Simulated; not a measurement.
# I2Ge2Al2, r2SCAN: a self-consistent calculation at fixed positions

Program: an electronic-structure code (development build), plane waves with its own PAW datasets. The cell is a known structure type with other elements put in, at an estimated volume, with no exact symmetry. It was generated, and needn't be a real material.

## Input

Lengths are in Å, energies in eV and positions fractional. Keys for the starting density, mixing and convergence are left out.

```yaml
crystal:
  lattice:
    - [4.60856677, -0.01023774, 0.01276929]
    - [-0.01023774, 4.59423315, -0.0250984]
    - [0.02277608, -0.04476555, 8.13260947]
  atoms:
    - { symbol: I, position: [0.238969, 0.293545, 0.610734] }
    - { symbol: I, position: [0.738876, 0.765065, 0.385185] }
    - { symbol: Ge, position: [0.238955, 0.270694, 0.21918] }
    - { symbol: Ge, position: [0.766885, 0.771737, 0.783146] }
    - { symbol: Al, position: [0.739594, 0.241644, 0.01071] }
    - { symbol: Al, position: [0.252262, 0.75839, 0.988096] }
kpoints:
  mp_grid: { grid: [4, 4, 3], shift: [0.5, 0.5, 0.5] }
magnetization:
  spin_polarized: false
scf:
  occupations: { method: fermi_dirac, width: 0.0209 }
  lower_state_search: "off"
hamiltonian:
  pseudopotentials: { kind: paw }
  xc: r2scan
basis:
  ecutwfc: 500
```

## Result

- Free energy: -24740.1759 eV per cell, -4123.3626 eV per atom (its zero depends on the PAW datasets)
- Energy extrapolated to zero smearing: -24740.1715 eV per cell
- Valence electrons: 68
- k-points at the start of the run: 24
- Spin: not polarised

Electrons near each atom are the smooth valence density's integral over a sphere (radii in Å: I 1.40, Ge 1.40, Al 1.40). The spheres may overlap, only waves up to 11 Å⁻¹ are summed, and the values aren't ionic charges.

| Atom | Electrons |
|---|---|
| I 1 | 15.01 |
| I 2 | 14.99 |
| Ge 3 | 12.50 |
| Ge 4 | 12.52 |
| Al 5 | 1.68 |
| Al 6 | 1.68 |

Long-wave Fourier components of the smooth valence density, as its integral over the cell times exp(-iG·r), in electrons:

| h k l | d, Å | Re | Im |
|---|---|---|---|
| 0 0 1 | 8.132 | -13.9 | -0.32 |
| 1 0 0 | 4.609 | 1.91 | -0.03 |
| 0 1 0 | 4.594 | -2.10 | 0.43 |
| 0 0 2 | 4.066 | -14.3 | 0.41 |
| 1 0 1 | 4.019 | -4.92 | 1.87 |
| 0 1 -1 | 4.019 | 7.59 | 0.09 |
| 1 0 -1 | 4.000 | 5.52 | -1.16 |
| 0 1 1 | 3.981 | -3.90 | 0.01 |
| 1 -1 0 | 3.261 | 39.5 | 7.67 |
| 1 1 0 | 3.246 | -39.9 | 5.50 |
| 0 1 -2 | 3.061 | 27.3 | -5.09 |
| 1 0 2 | 3.057 | -29.3 | -1.62 |
| 1 0 -2 | 3.041 | 26.1 | 0.84 |
| 1 -1 1 | 3.039 | -11.4 | -3.80 |

This state isn't known to be the ground state.
